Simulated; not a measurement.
# ReF6K2, r2SCAN with spin-orbit coupling: a self-consistent calculation at fixed positions

Program: an electronic-structure code (development build), plane waves with its own PAW datasets. The cell matches entry 2242480 of the Crystallography Open Database, at 0.987 times its volume per atom.

## Input

Lengths are in Å, energies in eV and positions fractional. Keys for the starting density, mixing and convergence are left out.

```yaml
crystal:
  lattice:
    - [2.904168, 5.030165, 0.0]
    - [-2.904168, 5.030165, 0.0]
    - [0.0, 0.0, 4.526002]
  atoms:
    - { symbol: Re, position: [0.0, 0.0, 0.0] }
    - { symbol: F, position: [0.3254, 0.8373, 0.2299] }
    - { symbol: F, position: [0.8373, 0.3254, 0.2299] }
    - { symbol: F, position: [0.8373, 0.8373, 0.2299] }
    - { symbol: F, position: [0.1627, 0.1627, 0.7701] }
    - { symbol: F, position: [0.1627, 0.6746, 0.7701] }
    - { symbol: F, position: [0.6746, 0.1627, 0.7701] }
    - { symbol: K, position: [0.3333, 0.3334, 0.2955] }
    - { symbol: K, position: [0.6667, 0.6666, 0.7045] }
kpoints:
  mp_grid: { grid: [4, 4, 4], shift: [0.0, 0.0, 0.5] }
magnetization:
  noncollinear: true
  spin_orbit: true
scf:
  occupations: { method: fermi_dirac, width: 0.0126 }
hamiltonian:
  pseudopotentials: { kind: paw_fr }
  xc: r2scan
basis:
  ecutwfc: 500
```

## Result

- Free energy: -18804.6366 eV per cell, -2089.4041 eV per atom (its zero depends on the PAW datasets)
- Energy extrapolated to zero smearing: -18804.6315 eV per cell
- Valence electrons: 75
- k-points at the start of the run: 20
- Spin: spinor wavefunctions, with every site's spin moment under 0.01 μB

Electrons near each atom are the smooth valence density's integral over a sphere (radii in Å: Re 1.40, F 0.96, K 1.40). The spheres may overlap, only waves up to 11 Å⁻¹ are summed, and the values aren't ionic charges.

| Atom | Electrons |
|---|---|
| Re 1 | 14.30 |
| F 2 | 6.77 |
| F 3 | 6.77 |
| F 4 | 6.77 |
| F 5 | 6.77 |
| F 6 | 6.77 |
| F 7 | 6.77 |
| K 8 | 7.82 |
| K 9 | 7.82 |

Long-wave Fourier components of the smooth valence density, as its integral over the cell times exp(-iG·r), in electrons:

| h k l | d, Å | Re | Im |
|---|---|---|---|
| 0 1 0 | 5.030 | 12.2 | 0.00 |
| 1 1 0 | 5.030 | 12.2 | 0.00 |
| 1 0 0 | 5.030 | 12.2 | 0.00 |
| 0 0 1 | 4.526 | 12.0 | 0.00 |
| 0 1 1 | 3.365 | 11.5 | 0.00 |
| 0 1 -1 | 3.365 | 11.1 | 0.00 |
| 1 1 1 | 3.365 | 11.1 | 0.00 |
| 1 1 -1 | 3.365 | 11.5 | 0.00 |
| 1 0 1 | 3.365 | 11.5 | 0.00 |
| 1 0 -1 | 3.365 | 11.1 | 0.00 |
| 1 2 0 | 2.904 | 6.88 | 0.00 |
| 1 -1 0 | 2.904 | 6.88 | 0.00 |
| 2 1 0 | 2.904 | 6.89 | 0.00 |
| 0 2 0 | 2.515 | -12.3 | 0.00 |

A later search on this cell and these settings reached a state 162 meV per atom lower, so the state above isn't the ground state.
